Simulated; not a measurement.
# SnB2O6Mg, r2SCAN: a self-consistent calculation at fixed positions

Program: an electronic-structure code (development build), plane waves with its own PAW datasets. The cell is strained, with displaced atoms. It was generated, and needn't be a real material.

## Input

Lengths are in Å, energies in eV and positions fractional. Keys for the starting density, mixing and convergence are left out.

```yaml
crystal:
  lattice:
    - [2.289294, 4.060796, -0.113682]
    - [-2.319135, 4.078025, -0.074008]
    - [-2.351135, 1.25051, 5.081529]
  atoms:
    - { symbol: Sn, position: [0.510429, 0.990797, 0.510935] }
    - { symbol: B, position: [0.285573, 0.445109, 0.808549] }
    - { symbol: B, position: [0.720659, 0.560972, 0.188509] }
    - { symbol: O, position: [0.517469, 0.240047, 0.722593] }
    - { symbol: O, position: [0.224299, 0.796516, 0.734933] }
    - { symbol: O, position: [0.992224, 0.499579, 0.73586] }
    - { symbol: O, position: [0.476932, 0.749897, 0.271049] }
    - { symbol: O, position: [0.773758, 0.209157, 0.27207] }
    - { symbol: O, position: [0.035203, 0.493561, 0.273654] }
    - { symbol: Mg, position: [0.013333, 0.986586, 0.00308] }
kpoints:
  mp_grid: { grid: [5, 5, 4], shift: [0.5, 0.5, 0.0] }
magnetization:
  spin_polarized: false
scf:
  occupations: { method: fermi_dirac }
  lower_state_search: "off"
hamiltonian:
  pseudopotentials: { kind: paw }
  xc: r2scan
basis:
  ecutwfc: 500
```

## Result

- Free energy: -11694.2953 eV per cell, -1169.4295 eV per atom (its zero depends on the PAW datasets)
- Energy extrapolated to zero smearing: -11694.2953 eV per cell
- Valence electrons: 66
- k-points at the start of the run: 51
- Spin: not polarised

Electrons near each atom are the smooth valence density's integral over a sphere (radii in Å: Sn 1.40, B 1.15, O 0.95, Mg 1.40). The spheres may overlap, only waves up to 11 Å⁻¹ are summed, and the values aren't ionic charges.

| Atom | Electrons |
|---|---|
| Sn 1 | 12.43 |
| B 2 | 6.11 |
| B 3 | 5.76 |
| O 4 | 6.06 |
| O 5 | 5.90 |
| O 6 | 6.04 |
| O 7 | 6.04 |
| O 8 | 5.88 |
| O 9 | 5.96 |
| Mg 10 | 9.31 |

Long-wave Fourier components of the smooth valence density, as the integral over the cell of the density times exp(-iG·r), in electrons:

| h k l | d, Å | Re | Im |
|---|---|---|---|
| 0 0 1 | 5.088 | -5.29 | 0.59 |
| 1 1 0 | 3.974 | -1.22 | 0.70 |
| 0 1 1 | 3.883 | -0.80 | 1.54 |
| 1 0 0 | 3.830 | -0.71 | -1.09 |
| 1 0 -1 | 3.595 | 6.75 | -0.69 |
| 0 1 0 | 3.570 | 6.94 | 0.96 |
| 1 1 1 | 3.523 | 6.21 | -1.66 |
| 1 1 -1 | 2.848 | 22.9 | 0.76 |
| 0 1 2 | 2.758 | 21.3 | -0.78 |
| 1 0 1 | 2.710 | 21.9 | -1.59 |
| 0 0 2 | 2.544 | -11.4 | -0.74 |
| 1 0 -2 | 2.471 | -1.08 | -0.69 |
| 0 1 -1 | 2.441 | -0.73 | -0.12 |
| 1 1 2 | 2.390 | 0.29 | 0.36 |

This state isn't known to be the ground state.
